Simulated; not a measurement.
# ZnCuF3, r2SCAN +U: a self-consistent calculation at fixed positions

Program: an electronic-structure code (development build), plane waves with its own PAW datasets. The cell is a known structure type with other elements put in, then strained and with its atoms displaced. It was generated, and needn't be a real material.

## Input

Lengths are in Å, energies in eV and positions fractional. Keys for the starting density, mixing and convergence are left out.

```yaml
crystal:
  lattice:
    - [3.674341, 0.035814, 0.116584]
    - [0.035814, 3.707898, -0.029041]
    - [0.116584, -0.029041, 3.745365]
  atoms:
    - { symbol: Zn, position: [0.476628, 0.499317, 0.512904] }
    - { symbol: Cu, position: [0.97937, 0.015743, 0.01635] }
    - { symbol: F, position: [0.498906, 0.519107, 0.001805] }
    - { symbol: F, position: [0.02543, 0.496165, 0.475637] }
    - { symbol: F, position: [0.518896, 0.009643, 0.533983] }
kpoints:
  mp_grid: { grid: [5, 5, 5], shift: [0.0, 0.0, 0.0] }
magnetization:
  spin_polarized: true
scf:
  occupations: { method: fermi_dirac }
hamiltonian:
  pseudopotentials: { kind: paw }
  xc: r2scan
  hubbard:
    projectors: all-electron-ortho-atomic
    sites: [{ species: Cu, l: d, u_eff: 6.44 }]
    double_counting: amf
basis:
  ecutwfc: 500
```

## Result

- Free energy: -12384.9912 eV per cell, -2476.9982 eV per atom (its zero depends on the PAW datasets)
- Energy extrapolated to zero smearing: -12384.9862 eV per cell
- Valence electrons: 52
- k-points at the start of the run: 63
- Spin: collinear, with every site's spin moment under 0.01 μB

Electrons near each atom are the smooth valence density's integral over a sphere (radii in Å: Zn 1.40, Cu 1.40, F 0.96). The spheres may overlap, only waves up to 11 Å⁻¹ are summed, and the values aren't ionic charges.

| Atom | Electrons |
|---|---|
| Zn 1 | 13.51 |
| Cu 2 | 17.91 |
| F 3 | 6.82 |
| F 4 | 6.88 |
| F 5 | 6.82 |

Eigenvalues of the Hubbard occupation matrices (spin up; spin down):

- Cu 2 3d: 1.00 1.00 1.00 1.00 1.00; 1.00 1.00 1.00 1.00 1.00

Long-wave Fourier components of the smooth valence density, as its integral over the cell times exp(-iG·r), in electrons:

| h k l | d, Å | Re | Im |
|---|---|---|---|
| 0 0 1 | 3.739 | 0.65 | -0.58 |
| 0 1 0 | 3.707 | 0.45 | -1.39 |
| 1 0 0 | 3.668 | 0.43 | 0.41 |
| 1 0 1 | 2.705 | 16.4 | -0.73 |
| 0 1 -1 | 2.655 | 16.6 | -0.16 |
| 1 1 0 | 2.634 | 16.5 | 2.63 |
| 0 1 1 | 2.611 | 16.3 | -0.42 |
| 1 -1 0 | 2.582 | 16.0 | 6.05 |
| 1 0 -1 | 2.540 | 15.9 | 6.78 |
| 1 1 1 | 2.188 | 18.2 | -3.54 |
| 1 -1 1 | 2.182 | 18.3 | 0.32 |
| 1 1 -1 | 2.120 | 18.0 | -1.47 |
| 1 -1 -1 | 2.071 | 16.9 | 2.23 |
| 0 0 2 | 1.870 | 27.6 | -3.75 |

This state isn't known to be the ground state.
